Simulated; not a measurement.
# Ti2As2, PBE: a self-consistent calculation at fixed positions

Program: an electronic-structure code (development build), plane waves with its own PAW datasets. The cell is a known structure type with other elements put in, at an estimated volume. It was generated, and needn't be a real material.

## Input

Lengths are in Å, energies in eV and positions fractional. Keys for the starting density, mixing and convergence are left out.

```yaml
crystal:
  lattice:
    - [5.21980805, 2.60990402, 2.60990402]
    - [2.60990402, 5.21980805, 2.60990402]
    - [2.60990402, 2.60990402, 5.21980805]
  atoms:
    - { symbol: Ti, position: [0.0, 0.0, 0.0], spin: 1.0 }
    - { symbol: Ti, position: [0.5, 0.5, 0.5], spin: 1.0 }
    - { symbol: As, position: [0.25, 0.25, 0.25] }
    - { symbol: As, position: [0.75, 0.75, 0.75] }
kpoints:
  mp_grid: { grid: [6, 6, 6], shift: [0.0, 0.0, 0.0] }
magnetization:
  spin_polarized: true
scf:
  occupations: { method: fermi_dirac }
hamiltonian:
  pseudopotentials: { kind: paw }
  xc: pbe
basis:
  ecutwfc: 420
```

## Result

- Free energy: -14714.9792 eV per cell, -3678.7448 eV per atom (its zero depends on the PAW datasets)
- Energy extrapolated to zero smearing: -14714.9301 eV per cell
- Valence electrons: 54
- k-points at the start of the run: 32
- Spin: collinear, with every site's spin moment under 0.01 μB

Electrons near each atom are the smooth valence density's integral over a sphere (radii in Å: Ti 1.40, As 1.40). The spheres may overlap, only waves up to 11 Å⁻¹ are summed, and the values aren't ionic charges.

| Atom | Electrons |
|---|---|
| Ti 1 | 10.88 |
| Ti 2 | 10.88 |
| As 3 | 14.39 |
| As 4 | 14.39 |

Long-wave Fourier components of the smooth valence density, as the integral over the cell of the density times exp(-iG·r), in electrons:

| h k l | d, Å | Re | Im |
|---|---|---|---|
| 0 1 1 | 3.014 | -5.66 | 0.00 |
| 1 0 1 | 3.014 | -5.66 | 0.00 |
| 1 1 0 | 3.014 | -5.66 | 0.00 |
| 2 2 2 | 3.014 | -5.66 | 0.00 |
| 1 1 2 | 2.610 | 31.0 | 0.00 |
| 1 2 1 | 2.610 | 31.0 | 0.00 |
| 2 1 1 | 2.610 | 31.0 | 0.00 |
| 0 1 -1 | 1.845 | 21.7 | 0.00 |
| 1 0 -1 | 1.845 | 21.7 | 0.00 |
| 1 -1 0 | 1.845 | 21.7 | 0.00 |
| 2 3 3 | 1.845 | 21.7 | 0.00 |
| 3 2 3 | 1.845 | 21.7 | 0.00 |
| 3 3 2 | 1.845 | 21.7 | 0.00 |
| 0 0 2 | 1.574 | -4.08 | 0.00 |

This state isn't known to be the ground state.
